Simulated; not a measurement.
# Li2O8P2Ni2, a composed functional: a self-consistent calculation at fixed positions

Program: an electronic-structure code (development build), plane waves with its own PAW datasets. The cell is disordered. It was generated, and needn't be a real material.

## Input

Lengths are in Å, energies in eV and positions fractional. Keys for the starting density, mixing and convergence are left out.

```yaml
crystal:
  lattice:
    - [4.534709, 0.324293, -0.262322]
    - [0.154417, 5.876119, -0.181411]
    - [1.105501, 0.292529, 4.96478]
  atoms:
    - { symbol: Li, position: [0.953631, 0.687087, 0.030885] }
    - { symbol: Li, position: [0.494593, 0.64533, 0.771714] }
    - { symbol: O, position: [0.536894, 0.793436, 0.367841] }
    - { symbol: O, position: [0.683502, 0.960643, 0.630147] }
    - { symbol: O, position: [0.761632, 0.546819, 0.4003] }
    - { symbol: O, position: [0.304703, 0.987096, 0.588375] }
    - { symbol: P, position: [0.640218, 0.247818, 0.977442] }
    - { symbol: P, position: [0.057896, 0.724703, 0.541907] }
    - { symbol: O, position: [0.278836, 0.230424, 0.790245] }
    - { symbol: O, position: [0.515733, 0.545268, 0.177112] }
    - { symbol: O, position: [0.338764, 0.427696, 0.475697] }
    - { symbol: O, position: [0.998726, 0.01977, 0.852361] }
    - { symbol: Ni, position: [0.943762, 0.244676, 0.535474] }
    - { symbol: Ni, position: [0.248224, 0.010545, 0.166501] }
kpoints:
  mp_grid: { grid: [4, 3, 4], shift: [0.0, 0.0, 0.0] }
magnetization:
  spin_polarized: false
scf:
  occupations: { method: gaussian, width: 0.2482 }
  lower_state_search: "off"
hamiltonian:
  pseudopotentials: { kind: paw }
  xc: { exchange: pbe, correlation: lyp }
basis:
  ecutwfc: 420
```

## Result

- Free energy: -18119.4924 eV per cell, -1294.2495 eV per atom (its zero depends on the PAW datasets)
- Energy extrapolated to zero smearing: -18119.3550 eV per cell
- Valence electrons: 100
- k-points at the start of the run: 26
- Spin: not polarised

Electrons near each atom are the smooth valence density's integral over a sphere (radii in Å: Li 1.40, O 0.95, P 1.39, Ni 1.38). The spheres may overlap, only waves up to 11 Å⁻¹ are summed, and the values aren't ionic charges.

| Atom | Electrons |
|---|---|
| Li 1 | 3.00 |
| Li 2 | 3.19 |
| O 3 | 5.56 |
| O 4 | 5.54 |
| O 5 | 5.63 |
| O 6 | 5.58 |
| P 7 | 4.54 |
| P 8 | 4.76 |
| O 9 | 5.52 |
| O 10 | 5.56 |
| O 11 | 5.49 |
| O 12 | 5.62 |
| Ni 13 | 17.73 |
| Ni 14 | 17.57 |

Long-wave Fourier components of the smooth valence density, as its integral over the cell times exp(-iG·r), in electrons:

| h k l | d, Å | Re | Im |
|---|---|---|---|
| 0 1 0 | 5.851 | 16.9 | -11.7 |
| 0 0 1 | 5.025 | -19.4 | -3.65 |
| 1 0 0 | 4.472 | 3.52 | -11.0 |
| 0 1 1 | 3.845 | 17.6 | 9.99 |
| 0 1 -1 | 3.780 | -2.76 | 3.96 |
| 1 1 0 | 3.728 | 3.74 | -31.2 |
| 1 0 1 | 3.646 | -13.3 | -0.39 |
| 1 -1 0 | 3.401 | 10.5 | -1.24 |
| 1 1 1 | 3.227 | -11.4 | 7.11 |
| 1 0 -1 | 3.101 | 0.55 | -18.5 |
| 1 -1 1 | 2.977 | -6.92 | -21.4 |
| 0 2 0 | 2.926 | 9.14 | -4.60 |
| 1 1 -1 | 2.805 | 15.9 | 8.62 |
| 1 -1 -1 | 2.679 | 20.7 | -20.4 |

This state isn't known to be the ground state.
